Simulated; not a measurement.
# MnNiO2, HSE06: a self-consistent calculation at fixed positions

Program: an electronic-structure code (development build), plane waves with its own PAW datasets. The cell is a known structure type with other elements put in, at an estimated volume. It was generated, and needn't be a real material.

## Input

Lengths are in Å, energies in eV and positions fractional. Keys for the starting density, mixing and convergence are left out.

```yaml
crystal:
  lattice:
    - [0.674712, -2.736617, 0.0]
    - [0.674712, -1.285131, -2.416096]
    - [5.212486, 2.736617, 0.0]
  atoms:
    - { symbol: Mn, position: [0.0, 0.0, 0.0], spin: 4.5 }
    - { symbol: Ni, position: [0.0, 0.5, 0.5], spin: -2.0 }
    - { symbol: O, position: [0.222, 0.889, 0.333] }
    - { symbol: O, position: [0.778, 0.111, 0.667] }
kpoints:
  mp_grid: { grid: [5, 5, 2], shift: [0, 0, 0] }
magnetization:
  spin_polarized: true
scf:
  occupations: { method: gaussian, width: 0.0249 }
hamiltonian:
  pseudopotentials: { kind: paw }
  xc: hse06
basis:
  ecutwfc: 420
```

## Result

The hybrid ran on the mesh above. Its free energy and density were then corrected to a 8×7×3 mesh, by adding the change that a PBE run showed between the two meshes.

- Free energy: -10869.0685 eV per cell, -2717.2671 eV per atom (its zero depends on the PAW datasets)
- Valence electrons: 45
- k-points at the start of the run: 18
- Spin: collinear
- Total spin moment of the cell: about 2.3 μB

Electrons near each atom are the smooth valence density's integral over a sphere (radii in Å: Mn 1.40, Ni 1.38, O 0.95). The spheres may overlap, only waves up to 11 Å⁻¹ are summed, and the values aren't ionic charges. The spin moments are the program's own, from other spheres that don't overlap.

| Atom | Electrons | Spin moment, μB |
|---|---|---|
| Mn 1 | 14.73 | 3.20 |
| Ni 2 | 19.10 | -1.30 |
| O 3 | 5.86 | 0.01 |
| O 4 | 5.86 | 0.01 |

Long-wave Fourier components of the smooth valence density, as its integral over the cell times exp(-iG·r), in electrons:

| h k l | d, Å | Re | Im |
|---|---|---|---|
| 0 0 1 | 5.658 | -8.68 | 0.00 |
| 0 0 2 | 2.829 | 18.6 | 0.00 |
| 0 1 0 | 2.416 | 2.66 | 0.00 |
| 1 0 -1 | 2.416 | 2.68 | 0.00 |
| 1 1 0 | 2.416 | 2.67 | 0.00 |
| 0 1 1 | 2.346 | 21.7 | 0.00 |
| 1 1 -1 | 2.346 | 21.7 | 0.00 |
| 1 0 0 | 2.346 | 21.7 | 0.00 |
| 0 1 -1 | 2.116 | 12.7 | 0.00 |
| 1 0 -2 | 2.116 | 12.8 | 0.00 |
| 1 1 1 | 2.116 | 12.8 | 0.00 |
| 1 0 1 | 1.982 | -8.61 | 0.00 |
| 0 1 2 | 1.982 | -8.60 | 0.00 |
| 1 1 -2 | 1.982 | -8.59 | 0.00 |

This state isn't known to be the ground state.
